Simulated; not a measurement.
# MnSnIr, r2SCAN +U with spin-orbit coupling: a self-consistent calculation at fixed positions

Program: an electronic-structure code (development build), plane waves with its own PAW datasets. The cell matches entry 1522487 of the Crystallography Open Database, at 1.018 times its volume per atom.

## Input

Lengths are in Å, energies in eV and positions fractional. Keys for the starting density, mixing and convergence are left out.

```yaml
crystal:
  lattice:
    - [0.0, 3.109568, 3.109568]
    - [3.109568, 0.0, 3.109568]
    - [3.109568, 3.109568, 0.0]
  atoms:
    - { symbol: Mn, position: [0.0, 0.0, 0.0] }
    - { symbol: Sn, position: [0.25, 0.25, 0.25] }
    - { symbol: Ir, position: [0.5, 0.5, 0.5] }
kpoints:
  mp_grid: { grid: [5, 5, 5], shift: [0.0, 0.0, 0.0] }
magnetization:
  noncollinear: true
  spin_orbit: true
scf:
  occupations: { method: fermi_dirac }
hamiltonian:
  pseudopotentials: { kind: paw_fr }
  xc: r2scan
  hubbard:
    projectors: all-electron-ortho-atomic
    sites: [{ species: Ir, l: d, u_eff: 6.21 }]
basis:
  ecutwfc: 500
```

## Result

- Free energy: -21847.9749 eV per cell, -7282.6583 eV per atom (its zero depends on the PAW datasets)
- Energy extrapolated to zero smearing: -21847.8507 eV per cell
- Valence electrons: 46
- k-points at the start of the run: 10
- Spin: spinor wavefunctions, with every site's spin moment under 0.01 μB

Electrons near each atom are the smooth valence density's integral over a sphere (radii in Å: Mn 1.40, Sn 1.40, Ir 1.40). The spheres may overlap, only waves up to 11 Å⁻¹ are summed, and the values aren't ionic charges.

| Atom | Electrons |
|---|---|
| Mn 1 | 14.15 |
| Sn 2 | 12.49 |
| Ir 3 | 16.02 |

Eigenvalues of the Hubbard occupation matrices (spin and orbital together):

- Ir 3 5d: 0.79 0.79 0.79 0.79 0.84 0.84 0.92 0.92 0.92 0.92

Long-wave Fourier components of the smooth valence density, as its integral over the cell times exp(-iG·r), in electrons:

| h k l | d, Å | Re | Im |
|---|---|---|---|
| 0 0 1 | 3.591 | -0.33 | -9.29 |
| 0 1 0 | 3.591 | -0.33 | -9.29 |
| 1 0 0 | 3.591 | -0.33 | -9.29 |
| 1 1 1 | 3.591 | -0.33 | 9.29 |
| 0 1 1 | 3.110 | 12.6 | 0.00 |
| 1 0 1 | 3.110 | 12.6 | 0.00 |
| 1 1 0 | 3.110 | 12.6 | 0.00 |
| 0 1 -1 | 2.199 | 20.9 | 0.00 |
| 1 0 -1 | 2.199 | 20.9 | 0.00 |
| 1 1 2 | 2.199 | 20.9 | 0.00 |
| 1 -1 0 | 2.199 | 20.9 | 0.00 |
| 1 2 1 | 2.199 | 20.9 | 0.00 |
| 2 1 1 | 2.199 | 20.9 | 0.00 |
| 0 1 2 | 1.875 | 1.99 | 4.70 |

A later search on this cell and these settings reached a lower state, so the state above isn't the ground state.
